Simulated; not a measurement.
# CrIn4, HSE06: a self-consistent calculation at fixed positions

Program: an electronic-structure code (development build), plane waves with its own PAW datasets. The cell is a known structure type with other elements put in, then strained and with its atoms displaced. It was generated, and needn't be a real material.

## Input

Lengths are in Å, energies in eV and positions fractional. Keys for the starting density, mixing and convergence are left out.

```yaml
crystal:
  lattice:
    - [-0.043401, 0.023361, 4.070385]
    - [3.490676, -3.980151, 1.976999]
    - [3.561964, 4.00429, -2.04876]
  atoms:
    - { symbol: Cr, position: [0.017166, 0.047918, 0.031642], spin: 3.0 }
    - { symbol: In, position: [0.307734, 0.835785, 0.500312] }
    - { symbol: In, position: [0.636579, 0.159402, 0.409555] }
    - { symbol: In, position: [0.606825, 0.514951, 0.809886] }
    - { symbol: In, position: [0.306789, 0.43164, 0.117368] }
kpoints:
  mp_grid: { grid: [3, 2, 2], shift: [0, 0, 0] }
magnetization:
  spin_polarized: true
scf:
  occupations: { method: fermi_dirac, width: 0.0325 }
hamiltonian:
  pseudopotentials: { kind: paw }
  xc: hse06
basis:
  ecutwfc: 420
```

## Result

The hybrid ran on the mesh above. Its free energy and density were then corrected to a 5×4×4 mesh, by adding the change that a PBE run showed between the two meshes.

- Free energy: -25779.9843 eV per cell, -5155.9969 eV per atom (its zero depends on the PAW datasets)
- Valence electrons: 66
- k-points at the start of the run: 8
- Spin: collinear
- Total spin moment of the cell: about 3.8 μB

Electrons near each atom are the smooth valence density's integral over a sphere (radii in Å: Cr 1.40, In 1.40). The spheres may overlap, only waves up to 11 Å⁻¹ are summed, and the values aren't ionic charges. The spin moments are the program's own, from other spheres that don't overlap.

| Atom | Electrons | Spin moment, μB |
|---|---|---|
| Cr 1 | 13.01 | 3.90 |
| In 2 | 11.69 | -0.03 |
| In 3 | 11.92 | -0.01 |
| In 4 | 11.74 | -0.03 |
| In 5 | 11.94 | -0.02 |

Long-wave Fourier components of the smooth valence density, as its integral over the cell times exp(-iG·r), in electrons:

| h k l | d, Å | Re | Im |
|---|---|---|---|
| 0 0 1 | 5.311 | 4.04 | -5.38 |
| 0 1 0 | 5.273 | 2.46 | -6.86 |
| 0 1 -1 | 4.004 | -0.14 | 0.58 |
| 1 0 0 | 3.645 | -8.37 | -5.49 |
| 1 1 -1 | 3.611 | -11.5 | -3.15 |
| 1 0 -1 | 3.557 | 20.3 | 0.72 |
| 0 1 1 | 3.526 | -15.3 | -13.8 |
| 1 1 0 | 3.493 | 22.7 | -0.07 |
| 1 -1 0 | 2.668 | 5.66 | 0.60 |
| 0 0 2 | 2.655 | 13.1 | 0.54 |
| 1 1 -2 | 2.651 | 6.05 | -4.12 |
| 1 0 1 | 2.650 | 5.26 | -4.72 |
| 0 2 0 | 2.637 | 11.9 | -1.28 |
| 1 2 -1 | 2.615 | 3.84 | 0.49 |

This state isn't known to be the ground state.
